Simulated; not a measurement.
# As4Br4Hg6, a composed functional: a self-consistent calculation at fixed positions

Program: an electronic-structure code (development build), plane waves with its own PAW datasets. The cell is a known structure type with other elements put in, at an estimated volume. It was generated, and needn't be a real material.

## Input

Lengths are in Å, energies in eV and positions fractional. Keys for the starting density, mixing and convergence are left out.

```yaml
crystal:
  lattice:
    - [-4.593015, 4.593015, 4.593015]
    - [4.593015, -4.593015, 4.593015]
    - [4.593015, 4.593015, -4.593015]
  atoms:
    - { symbol: As, position: [0.548, 0.548, 0.548] }
    - { symbol: As, position: [0.5, 0.0, 0.952] }
    - { symbol: As, position: [0.952, 0.5, 0.0] }
    - { symbol: As, position: [0.0, 0.952, 0.5] }
    - { symbol: Br, position: [0.04, 0.04, 0.04] }
    - { symbol: Br, position: [0.5, 0.0, 0.46] }
    - { symbol: Br, position: [0.46, 0.5, 0.0] }
    - { symbol: Br, position: [0.0, 0.46, 0.5] }
    - { symbol: Hg, position: [0.25, 0.554, 0.304] }
    - { symbol: Hg, position: [0.75, 0.946, 0.196] }
    - { symbol: Hg, position: [0.304, 0.25, 0.554] }
    - { symbol: Hg, position: [0.196, 0.75, 0.946] }
    - { symbol: Hg, position: [0.554, 0.304, 0.25] }
    - { symbol: Hg, position: [0.946, 0.196, 0.75] }
kpoints:
  mp_grid: { grid: [3, 3, 3], shift: [0.5, 0.5, 0.5] }
magnetization:
  spin_polarized: false
scf:
  occupations: { method: methfessel_paxton, width: 0.2937 }
  lower_state_search: "off"
hamiltonian:
  pseudopotentials: { kind: paw }
  xc: { exchange: slater, correlation: none }
basis:
  ecutwfc: 420
```

## Result

- Free energy: -108963.3999 eV per cell, -7783.1000 eV per atom (its zero depends on the PAW datasets)
- Energy extrapolated to zero smearing: -108963.3612 eV per cell
- Valence electrons: 208
- k-points at the start of the run: 4
- Spin: not polarised

Electrons near each atom are the smooth valence density's integral over a sphere (radii in Å: As 1.40, Br 1.40, Hg 1.40). The spheres may overlap, only waves up to 11 Å⁻¹ are summed, and the values aren't ionic charges.

| Atom | Electrons |
|---|---|
| As 1 | 13.92 |
| As 2 | 13.92 |
| As 3 | 13.92 |
| As 4 | 13.92 |
| Br 5 | 5.92 |
| Br 6 | 5.92 |
| Br 7 | 5.92 |
| Br 8 | 5.92 |
| Hg 9 | 18.59 |
| Hg 10 | 18.59 |
| Hg 11 | 18.59 |
| Hg 12 | 18.59 |
| Hg 13 | 18.59 |
| Hg 14 | 18.59 |

Long-wave Fourier components of the smooth valence density, as its integral over the cell times exp(-iG·r), in electrons:

| h k l | d, Å | Re | Im |
|---|---|---|---|
| 0 0 1 | 6.495 | 0.00 | -16.6 |
| 0 1 0 | 6.495 | 0.00 | -16.6 |
| 0 1 -1 | 6.495 | 0.00 | 16.6 |
| 1 0 0 | 6.495 | 0.00 | -16.6 |
| 1 0 -1 | 6.495 | 0.00 | -16.6 |
| 1 -1 0 | 6.495 | 0.00 | 16.6 |
| 1 1 -1 | 4.593 | -53.5 | 0.00 |
| 1 -1 1 | 4.593 | -53.5 | 0.00 |
| 1 -1 -1 | 4.593 | -53.5 | 0.00 |
| 0 1 1 | 3.750 | 15.7 | 28.8 |
| 0 1 -2 | 3.750 | 15.7 | 28.8 |
| 1 0 1 | 3.750 | 15.7 | 28.8 |
| 1 0 -2 | 3.750 | -15.7 | -28.8 |
| 1 -2 0 | 3.750 | 15.7 | 28.8 |

This state isn't known to be the ground state.
